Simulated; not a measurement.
# Br4Yb4O4, BLYP: a self-consistent calculation at fixed positions

Program: an electronic-structure code (development build), plane waves with its own PAW datasets. The cell is a slab in vacuum. It was generated, and needn't be a real material.

## Input

Lengths are in Å, energies in eV and positions fractional. Keys for the starting density, mixing and convergence are left out.

```yaml
crystal:
  lattice:
    - [3.783681, 0.0, 0.0]
    - [-0.200919, -8.247311, 0.0]
    - [0.0, 0.0, 22.69668983]
  atoms:
    - { symbol: Br, position: [0.96645, 0.693542, 0.37530348] }
    - { symbol: Br, position: [0.002932, 0.669813, 0.54617575] }
    - { symbol: Br, position: [0.500633, 0.353602, 0.45975809] }
    - { symbol: Br, position: [0.499752, 0.324603, 0.61702412] }
    - { symbol: Yb, position: [0.997633, 0.143577, 0.37450395] }
    - { symbol: Yb, position: [0.999101, 0.133763, 0.53984125] }
    - { symbol: Yb, position: [0.555275, 0.882522, 0.45815189] }
    - { symbol: Yb, position: [0.511893, 0.868724, 0.6183817] }
    - { symbol: O, position: [0.088403, 0.999436, 0.44903246] }
    - { symbol: O, position: [0.013598, 0.031194, 0.62549605] }
    - { symbol: O, position: [0.541247, 0.990003, 0.37963916] }
    - { symbol: O, position: [0.43787, 0.988744, 0.5437414] }
kpoints:
  mp_grid: { grid: [5, 3, 1], shift: [0.0, 0.5, 0.0] }
magnetization:
  spin_polarized: false
scf:
  occupations: { method: fermi_dirac }
  lower_state_search: "off"
hamiltonian:
  pseudopotentials: { kind: paw }
  xc: blyp
efield:
  axis: 3
  dipole_correction: true
basis:
  ecutwfc: 420
```

## Result

- Free energy: -68743.4680 eV per cell, -5728.6223 eV per atom (its zero depends on the PAW datasets)
- Energy extrapolated to zero smearing: -68742.9929 eV per cell
- Valence electrons: 148
- k-points at the start of the run: 8
- Spin: not polarised

Electrons near each atom are the smooth valence density's integral over a sphere (radii in Å: Br 1.40, Yb 1.40, O 0.95). The spheres may overlap, only waves up to 11 Å⁻¹ are summed, and the values aren't ionic charges.

| Atom | Electrons |
|---|---|
| Br 1 | 6.00 |
| Br 2 | 6.11 |
| Br 3 | 6.08 |
| Br 4 | 6.01 |
| Yb 5 | 22.16 |
| Yb 6 | 22.22 |
| Yb 7 | 22.47 |
| Yb 8 | 22.22 |
| O 9 | 5.81 |
| O 10 | 5.62 |
| O 11 | 5.70 |
| O 12 | 5.85 |

Long-wave Fourier components of the smooth valence density, as the integral over the cell of the density times exp(-iG·r), in electrons:

| h k l | d, Å | Re | Im |
|---|---|---|---|
| 0 0 1 | 22.697 | -124 | -1.16 |
| 0 0 2 | 11.348 | 64.2 | 0.65 |
| 0 1 0 | 8.247 | 71.9 | -2.26 |
| 0 1 1 | 7.751 | -69.3 | 0.95 |
| 0 1 -1 | 7.751 | -51.4 | 2.16 |
| 0 0 3 | 7.566 | -2.23 | 1.49 |
| 0 1 2 | 6.672 | 42.3 | 0.78 |
| 0 1 -2 | 6.672 | 21.3 | -0.90 |
| 0 0 4 | 5.674 | -33.0 | -3.50 |
| 0 1 3 | 5.575 | -2.90 | -1.50 |
| 0 1 -3 | 5.575 | 0.25 | -0.19 |
| 0 1 4 | 4.675 | -31.3 | 0.47 |
| 0 1 -4 | 4.675 | -1.92 | -0.28 |
| 0 0 5 | 4.539 | 32.1 | 3.43 |

This state isn't known to be the ground state.
